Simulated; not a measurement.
# Cr2Cl4, r2SCAN: a self-consistent calculation at fixed positions

Program: an electronic-structure code (development build), plane waves with its own PAW datasets. The cell is strained, with displaced atoms. It was generated, and needn't be a real material.

## Input

Lengths are in Å, energies in eV and positions fractional. Keys for the starting density, mixing and convergence are left out.

```yaml
crystal:
  lattice:
    - [5.886742, 0.054995, 0.064774]
    - [0.060979, 7.019375, -0.159563]
    - [0.037819, -0.084021, 3.276674]
  atoms:
    - { symbol: Cr, position: [0.015311, 0.016688, 0.000231] }
    - { symbol: Cr, position: [0.492437, 0.503272, 0.479876] }
    - { symbol: Cl, position: [0.283965, 0.353844, 0.993248] }
    - { symbol: Cl, position: [0.71258, 0.646239, 0.060665] }
    - { symbol: Cl, position: [0.774975, 0.1316, 0.50246] }
    - { symbol: Cl, position: [0.22239, 0.853717, 0.435094] }
kpoints:
  mp_grid: { grid: [3, 3, 6], shift: [0.5, 0.5, 0.5] }
magnetization:
  spin_polarized: false
scf:
  occupations: { method: fermi_dirac, width: 0.1334 }
  lower_state_search: "off"
hamiltonian:
  pseudopotentials: { kind: paw }
  xc: r2scan
basis:
  ecutwfc: 500
```

## Result

- Free energy: -11101.5862 eV per cell, -1850.2644 eV per atom (its zero depends on the PAW datasets)
- Energy extrapolated to zero smearing: -11101.2794 eV per cell
- Valence electrons: 56
- k-points at the start of the run: 27
- Spin: not polarised

Electrons near each atom are the smooth valence density's integral over a sphere (radii in Å: Cr 1.40, Cl 1.28). The spheres may overlap, only waves up to 11 Å⁻¹ are summed, and the values aren't ionic charges.

| Atom | Electrons |
|---|---|
| Cr 1 | 13.29 |
| Cr 2 | 13.32 |
| Cl 3 | 6.31 |
| Cl 4 | 6.32 |
| Cl 5 | 6.32 |
| Cl 6 | 6.31 |

Long-wave Fourier components of the smooth valence density, as the integral over the cell of the density times exp(-iG·r), in electrons:

| h k l | d, Å | Re | Im |
|---|---|---|---|
| 0 1 0 | 7.012 | 0.36 | -0.69 |
| 1 0 0 | 5.885 | -0.72 | -1.76 |
| 1 1 0 | 4.550 | 24.8 | -1.59 |
| 1 -1 0 | 4.466 | 25.2 | 1.22 |
| 0 2 0 | 3.506 | 16.6 | -2.70 |
| 0 0 1 | 3.273 | 0.12 | -4.10 |
| 1 2 0 | 3.037 | 13.4 | -2.19 |
| 0 1 -1 | 3.023 | 7.66 | -2.43 |
| 1 -2 0 | 2.987 | -13.1 | 0.76 |
| 2 0 0 | 2.942 | 5.88 | -1.13 |
| 0 1 1 | 2.912 | 12.2 | -0.27 |
| 1 0 1 | 2.889 | 15.4 | 0.22 |
| 1 0 -1 | 2.833 | 15.4 | -2.10 |
| 2 1 0 | 2.732 | 3.14 | -3.25 |

This state isn't known to be the ground state. Spin polarisation was switched off, and a magnetic state may lie much lower.
